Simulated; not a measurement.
# Yb2Cl2B4H4, PBE: a self-consistent calculation at fixed positions

Program: an electronic-structure code (development build), plane waves with its own PAW datasets. The cell is a known structure type with other elements put in, at an estimated volume. It was generated, and needn't be a real material.

## Input

Lengths are in Å, energies in eV and positions fractional. Keys for the starting density, mixing and convergence are left out.

```yaml
crystal:
  lattice:
    - [6.187007, 0.0, 0.0]
    - [0.0, 3.5338, 0.0]
    - [-1.74017, 0.0, 6.32067]
  atoms:
    - { symbol: Yb, position: [0.28036, 0.25, 0.10779] }
    - { symbol: Yb, position: [0.71964, 0.75, 0.89221] }
    - { symbol: Cl, position: [0.2279, 0.75, 0.4242] }
    - { symbol: Cl, position: [0.7721, 0.25, 0.5758] }
    - { symbol: B, position: [0.1049, 0.75, 0.9072] }
    - { symbol: B, position: [0.8951, 0.25, 0.0928] }
    - { symbol: H, position: [0.13, 0.75, 0.7655] }
    - { symbol: H, position: [0.87, 0.25, 0.2345] }
    - { symbol: B, position: [0.5411, 0.75, 0.1587] }
    - { symbol: B, position: [0.4589, 0.25, 0.8413] }
    - { symbol: H, position: [0.6459, 0.75, 0.3005] }
    - { symbol: H, position: [0.3541, 0.25, 0.6995] }
kpoints:
  mp_grid: { grid: [3, 5, 3], shift: [0.5, 0.5, 0.5] }
magnetization:
  spin_polarized: false
scf:
  occupations: { method: methfessel_paxton, width: 0.2223 }
  lower_state_search: "off"
hamiltonian:
  pseudopotentials: { kind: paw }
  xc: pbe
basis:
  ecutwfc: 420
```

## Result

- Free energy: -30425.5931 eV per cell, -2535.4661 eV per atom (its zero depends on the PAW datasets)
- Energy extrapolated to zero smearing: -30425.5883 eV per cell
- Valence electrons: 78
- k-points at the start of the run: 15
- Spin: not polarised

Electrons near each atom are the smooth valence density's integral over a sphere (radii in Å: Yb 1.40, Cl 1.28, B 1.15, H 0.66). The spheres may overlap, only waves up to 11 Å⁻¹ are summed, and the values aren't ionic charges.

| Atom | Electrons |
|---|---|
| Yb 1 | 22.54 |
| Yb 2 | 22.54 |
| Cl 3 | 6.19 |
| Cl 4 | 6.19 |
| B 5 | 3.10 |
| B 6 | 3.10 |
| H 7 | 0.97 |
| H 8 | 0.97 |
| B 9 | 3.07 |
| B 10 | 3.07 |
| H 11 | 0.95 |
| H 12 | 0.95 |

Long-wave Fourier components of the smooth valence density, as its integral over the cell times exp(-iG·r), in electrons:

| h k l | d, Å | Re | Im |
|---|---|---|---|
| 0 0 1 | 6.321 | 29.5 | 0.00 |
| 1 0 0 | 5.965 | -7.11 | 0.00 |
| 1 0 -1 | 5.060 | 18.8 | 0.00 |
| 1 0 1 | 3.857 | -28.6 | 0.00 |
| 1 0 -2 | 3.161 | 25.6 | 0.00 |
| 0 0 2 | 3.160 | 9.53 | 0.00 |
| 0 1 1 | 3.084 | -16.6 | 0.00 |
| 0 1 -1 | 3.084 | 16.6 | 0.00 |
| 1 1 0 | 3.040 | -24.2 | 0.00 |
| 1 -1 0 | 3.040 | 24.2 | 0.00 |
| 2 0 -1 | 3.025 | -23.0 | 0.00 |
| 2 0 0 | 2.982 | -34.4 | 0.00 |
| 1 1 -1 | 2.897 | -28.2 | 0.00 |
| 1 -1 -1 | 2.897 | 28.2 | 0.00 |

This state isn't known to be the ground state.
